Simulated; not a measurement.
# PrTe2Na, PBE: a self-consistent calculation at fixed positions

Program: an electronic-structure code (development build), plane waves with its own PAW datasets. The cell is a known structure type with other elements put in, then strained and with its atoms displaced. It was generated, and needn't be a real material.

## Input

Lengths are in Å, energies in eV and positions fractional. Keys for the starting density, mixing and convergence are left out.

```yaml
crystal:
  lattice:
    - [4.503609, 0.098273, -0.027843]
    - [-2.166697, 3.804161, 0.008147]
    - [-2.270389, 1.224052, 7.319734]
  atoms:
    - { symbol: Pr, position: [0.967378, 0.977727, 0.01094] }
    - { symbol: Te, position: [0.26936, 0.714683, 0.7737] }
    - { symbol: Te, position: [0.738776, 0.261712, 0.226857] }
    - { symbol: Na, position: [0.500291, 0.499043, 0.495604] }
kpoints:
  mp_grid: { grid: [5, 5, 3], shift: [0.0, 0.0, 0.5] }
magnetization:
  spin_polarized: false
scf:
  occupations: { method: fermi_dirac }
  lower_state_search: "off"
hamiltonian:
  pseudopotentials: { kind: paw }
  xc: pbe
basis:
  ecutwfc: 420
```

## Result

- Free energy: -22385.2710 eV per cell, -5596.3178 eV per atom (its zero depends on the PAW datasets)
- Energy extrapolated to zero smearing: -22385.0138 eV per cell
- Valence electrons: 54
- k-points at the start of the run: 38
- Spin: not polarised

Electrons near each atom are the smooth valence density's integral over a sphere (radii in Å: Pr 1.40, Te 1.40, Na 1.40). The spheres may overlap, only waves up to 11 Å⁻¹ are summed, and the values aren't ionic charges.

| Atom | Electrons |
|---|---|
| Pr 1 | 10.47 |
| Te 2 | 14.24 |
| Te 3 | 14.29 |
| Na 4 | 8.21 |

Long-wave Fourier components of the smooth valence density, as its integral over the cell times exp(-iG·r), in electrons:

| h k l | d, Å | Re | Im |
|---|---|---|---|
| 0 0 1 | 7.307 | 6.86 | -0.97 |
| 1 0 0 | 3.890 | -2.09 | 1.63 |
| 0 1 0 | 3.794 | -3.25 | 0.75 |
| 1 -1 -1 | 3.763 | 2.21 | 1.03 |
| 1 0 -1 | 3.741 | -8.19 | 2.31 |
| 0 0 2 | 3.654 | -6.89 | -0.52 |
| 0 1 1 | 3.630 | -7.73 | -0.84 |
| 1 -1 0 | 3.591 | -6.96 | 2.52 |
| 1 0 1 | 3.192 | 32.1 | 0.47 |
| 0 1 -1 | 3.155 | 31.4 | 2.52 |
| 1 -1 -2 | 3.144 | 32.1 | -1.11 |
| 1 0 -2 | 2.958 | -5.10 | 2.34 |
| 0 1 2 | 2.889 | -3.88 | -0.56 |
| 1 -1 1 | 2.864 | -8.12 | 0.58 |

This state isn't known to be the ground state.
